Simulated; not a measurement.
# F4Ni2, r2SCAN +U: a self-consistent calculation at fixed positions

Program: an electronic-structure code (development build), plane waves with its own PAW datasets. The cell is a known structure type with other elements put in, at an estimated volume. It was generated, and needn't be a real material.

## Input

Lengths are in Å, energies in eV and positions fractional. Keys for the starting density, mixing and convergence are left out.

```yaml
crystal:
  lattice:
    - [4.680108, 0.0, 0.0]
    - [0.0, 4.680108, 0.0]
    - [0.0, 0.0, 3.187961]
  atoms:
    - { symbol: F, position: [0.3046, 0.3046, 0.0] }
    - { symbol: F, position: [0.1954, 0.8046, 0.5] }
    - { symbol: F, position: [0.6954, 0.6954, 0.0] }
    - { symbol: F, position: [0.8046, 0.1954, 0.5] }
    - { symbol: Ni, position: [0.0, 0.0, 0.0], spin: 2.0 }
    - { symbol: Ni, position: [0.5, 0.5, 0.5], spin: -2.0 }
kpoints:
  mp_grid: { grid: [4, 4, 6], shift: [0.0, 0.0, 0.0] }
magnetization:
  spin_polarized: true
scf:
  occupations: { method: tetrahedron }
hamiltonian:
  pseudopotentials: { kind: paw }
  xc: r2scan
  hubbard:
    projectors: all-electron-ortho-atomic
    sites:
      - { species: Ni, l: d, u_eff: 2.96 }
      - { species: F, l: p, u_eff: 0.0 }
    v: [{ species: [Ni, F], l: [d, p], v: 0.34, r_cut: 2.419 }]
basis:
  ecutwfc: 500
```

## Result

- Free energy: -14930.9480 eV per cell, -2488.4913 eV per atom (its zero depends on the PAW datasets)
- Valence electrons: 64
- k-points at the start of the run: 28
- Spin: collinear
- Total spin moment of the cell: about 0.0 μB

Electrons near each atom are the smooth valence density's integral over a sphere (radii in Å: F 0.96, Ni 1.38). The spheres may overlap, only waves up to 11 Å⁻¹ are summed, and the values aren't ionic charges. The spin moments are the program's own, from other spheres that don't overlap.

| Atom | Electrons | Spin moment, μB |
|---|---|---|
| F 1 | 6.76 | -0.03 |
| F 2 | 6.76 | 0.03 |
| F 3 | 6.76 | -0.03 |
| F 4 | 6.76 | 0.03 |
| Ni 5 | 17.34 | 1.76 |
| Ni 6 | 17.34 | -1.76 |

Long-wave Fourier components of the smooth valence density, as its integral over the cell times exp(-iG·r), in electrons:

| h k l | d, Å | Re | Im |
|---|---|---|---|
| 1 1 0 | 3.309 | 30.4 | 0.00 |
| 1 -1 0 | 3.309 | 30.4 | 0.00 |
| 0 1 1 | 2.635 | 18.3 | 0.00 |
| 0 1 -1 | 2.635 | 18.3 | 0.00 |
| 1 0 1 | 2.635 | 18.3 | 0.00 |
| 1 0 -1 | 2.635 | 18.3 | 0.00 |
| 0 2 0 | 2.340 | 9.15 | 0.00 |
| 2 0 0 | 2.340 | 9.15 | 0.00 |
| 1 1 1 | 2.296 | -16.2 | 0.00 |
| 1 1 -1 | 2.296 | -16.2 | 0.00 |
| 1 -1 1 | 2.296 | 16.2 | 0.00 |
| 1 -1 -1 | 2.296 | 16.2 | 0.00 |
| 1 2 0 | 2.093 | 10.0 | 0.00 |
| 1 -2 0 | 2.093 | -10.0 | 0.00 |

This state isn't known to be the ground state.
